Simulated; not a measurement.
# CrO3Y, r2SCAN +U: a self-consistent calculation at fixed positions

Program: an electronic-structure code (development build), plane waves with its own PAW datasets. The cell is a known structure type with other elements put in, at an estimated volume. It was generated, and needn't be a real material.

## Input

Lengths are in Å, energies in eV and positions fractional. Keys for the starting density, mixing and convergence are left out.

```yaml
crystal:
  lattice:
    - [3.90352717, 0.0, 0.0]
    - [0.0, 3.90352717, 0.0]
    - [0.0, 0.0, 3.90352717]
  atoms:
    - { symbol: Cr, position: [0.0, 0.0, 0.0], spin: 3.0 }
    - { symbol: O, position: [0.5, 0.0, 0.0] }
    - { symbol: O, position: [0.0, 0.5, 0.0] }
    - { symbol: O, position: [0.0, 0.0, 0.5] }
    - { symbol: "Y", position: [0.5, 0.5, 0.5] }
kpoints:
  mp_grid: { grid: [5, 5, 5], shift: [0.0, 0.0, 0.0] }
magnetization:
  spin_polarized: true
scf:
  occupations: { method: fermi_dirac }
hamiltonian:
  pseudopotentials: { kind: paw }
  xc: r2scan
  hubbard:
    projectors: all-electron-ortho-atomic
    sites: [{ species: Cr, l: d, u_eff: 4.12 }]
basis:
  ecutwfc: 500
```

## Result

- Free energy: -8952.5380 eV per cell, -1790.5076 eV per atom (its zero depends on the PAW datasets)
- Energy extrapolated to zero smearing: -8952.5380 eV per cell
- Valence electrons: 43
- k-points at the start of the run: 10
- Spin: collinear
- Total spin moment of the cell: about 3.0 μB

Electrons near each atom are the smooth valence density's integral over a sphere (radii in Å: Cr 1.40, O 0.95, Y 1.40). The spheres may overlap, only waves up to 11 Å⁻¹ are summed, and the values aren't ionic charges. The spin moments are the program's own, from other spheres that don't overlap.

| Atom | Electrons | Spin moment, μB |
|---|---|---|
| Cr 1 | 14.32 | 2.42 |
| O 2 | 5.76 | 0.01 |
| O 3 | 5.76 | 0.01 |
| O 4 | 5.76 | 0.01 |
| Y 5 | 8.49 | 0.02 |

Eigenvalues of the Hubbard occupation matrices (spin up; spin down):

- Cr 1 3d: 0.28 0.28 0.98 0.98 0.98; 0.09 0.09 0.09 0.23 0.23

Long-wave Fourier components of the smooth valence density, as the integral over the cell of the density times exp(-iG·r), in electrons:

| h k l | d, Å | Re | Im |
|---|---|---|---|
| 0 0 1 | 3.904 | 9.24 | 0.00 |
| 0 1 0 | 3.904 | 9.24 | 0.00 |
| 1 0 0 | 3.904 | 9.24 | 0.00 |
| 0 1 1 | 2.760 | 9.09 | 0.00 |
| 0 1 -1 | 2.760 | 9.09 | 0.00 |
| 1 0 1 | 2.760 | 9.09 | 0.00 |
| 1 0 -1 | 2.760 | 9.09 | 0.00 |
| 1 1 0 | 2.760 | 9.09 | 0.00 |
| 1 -1 0 | 2.760 | 9.09 | 0.00 |
| 1 1 1 | 2.254 | -6.74 | 0.00 |
| 1 1 -1 | 2.254 | -6.74 | 0.00 |
| 1 -1 1 | 2.254 | -6.74 | 0.00 |
| 1 -1 -1 | 2.254 | -6.74 | 0.00 |
| 0 0 2 | 1.952 | 17.9 | 0.00 |

This state isn't known to be the ground state.
